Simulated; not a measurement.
# O8Zn4Sr4, r2SCAN: a self-consistent calculation at fixed positions

Program: an electronic-structure code (development build), plane waves with its own PAW datasets. The cell is strained, with displaced atoms. It was generated, and needn't be a real material.

## Input

Lengths are in Å, energies in eV and positions fractional. Keys for the starting density, mixing and convergence are left out.

```yaml
crystal:
  lattice:
    - [3.400678, -0.028357, -0.037245]
    - [-0.049435, 5.884965, -0.038864]
    - [-0.126412, -0.075665, 11.200555]
  atoms:
    - { symbol: O, position: [0.219168, 0.234523, 0.457439] }
    - { symbol: O, position: [0.759372, 0.261382, 0.964379] }
    - { symbol: O, position: [0.717612, 0.743278, 0.536174] }
    - { symbol: O, position: [0.246804, 0.732674, 0.032631] }
    - { symbol: Zn, position: [0.267674, 0.799162, 0.640664] }
    - { symbol: Zn, position: [0.76313, 0.727075, 0.145134] }
    - { symbol: Zn, position: [0.762279, 0.209921, 0.371888] }
    - { symbol: Zn, position: [0.26373, 0.297208, 0.863586] }
    - { symbol: O, position: [0.285211, 0.050088, 0.744644] }
    - { symbol: O, position: [0.732384, 0.479227, 0.253831] }
    - { symbol: O, position: [0.772722, 0.953231, 0.264234] }
    - { symbol: O, position: [0.263141, 0.527966, 0.77346] }
    - { symbol: Sr, position: [0.250091, 0.194899, 0.131283] }
    - { symbol: Sr, position: [0.71312, 0.295199, 0.621663] }
    - { symbol: Sr, position: [0.745682, 0.820249, 0.882005] }
    - { symbol: Sr, position: [0.263573, 0.685845, 0.371514] }
kpoints:
  mp_grid: { grid: [5, 3, 2], shift: [0.0, 0.5, 0.0] }
magnetization:
  spin_polarized: false
scf:
  occupations: { method: fermi_dirac }
  lower_state_search: "off"
hamiltonian:
  pseudopotentials: { kind: paw }
  xc: r2scan
basis:
  ecutwfc: 500
```

## Result

- Free energy: -32086.3362 eV per cell, -2005.3960 eV per atom (its zero depends on the PAW datasets)
- Energy extrapolated to zero smearing: -32086.3362 eV per cell
- Valence electrons: 136
- k-points at the start of the run: 16
- Spin: not polarised

Electrons near each atom are the smooth valence density's integral over a sphere (radii in Å: O 0.95, Zn 1.40, Sr 1.40). The spheres may overlap, only waves up to 11 Å⁻¹ are summed, and the values aren't ionic charges.

| Atom | Electrons |
|---|---|
| O 1 | 5.72 |
| O 2 | 5.66 |
| O 3 | 5.64 |
| O 4 | 5.64 |
| Zn 5 | 11.67 |
| Zn 6 | 11.88 |
| Zn 7 | 12.04 |
| Zn 8 | 12.35 |
| O 9 | 5.75 |
| O 10 | 5.74 |
| O 11 | 5.76 |
| O 12 | 5.77 |
| Sr 13 | 8.09 |
| Sr 14 | 8.10 |
| Sr 15 | 8.12 |
| Sr 16 | 8.17 |

Long-wave Fourier components of the smooth valence density, as the integral over the cell of the density times exp(-iG·r), in electrons:

| h k l | d, Å | Re | Im |
|---|---|---|---|
| 0 0 1 | 11.198 | -0.55 | -0.77 |
| 0 1 0 | 5.884 | 0.80 | -0.21 |
| 0 0 2 | 5.599 | -8.59 | 3.66 |
| 0 1 -1 | 5.238 | -4.10 | 0.76 |
| 0 1 1 | 5.180 | 0.39 | 1.39 |
| 0 1 -2 | 4.084 | -22.2 | 1.05 |
| 0 1 2 | 4.029 | 21.8 | -4.68 |
| 0 0 3 | 3.733 | -0.35 | 1.18 |
| 1 0 0 | 3.400 | -3.16 | -0.04 |
| 1 0 -1 | 3.273 | -25.3 | 3.23 |
| 1 0 1 | 3.233 | 28.3 | -6.74 |
| 0 1 -3 | 3.171 | 8.16 | 2.01 |
| 0 1 3 | 3.133 | 1.08 | -0.22 |
| 1 -1 0 | 2.966 | 2.33 | 2.42 |

This state isn't known to be the ground state.
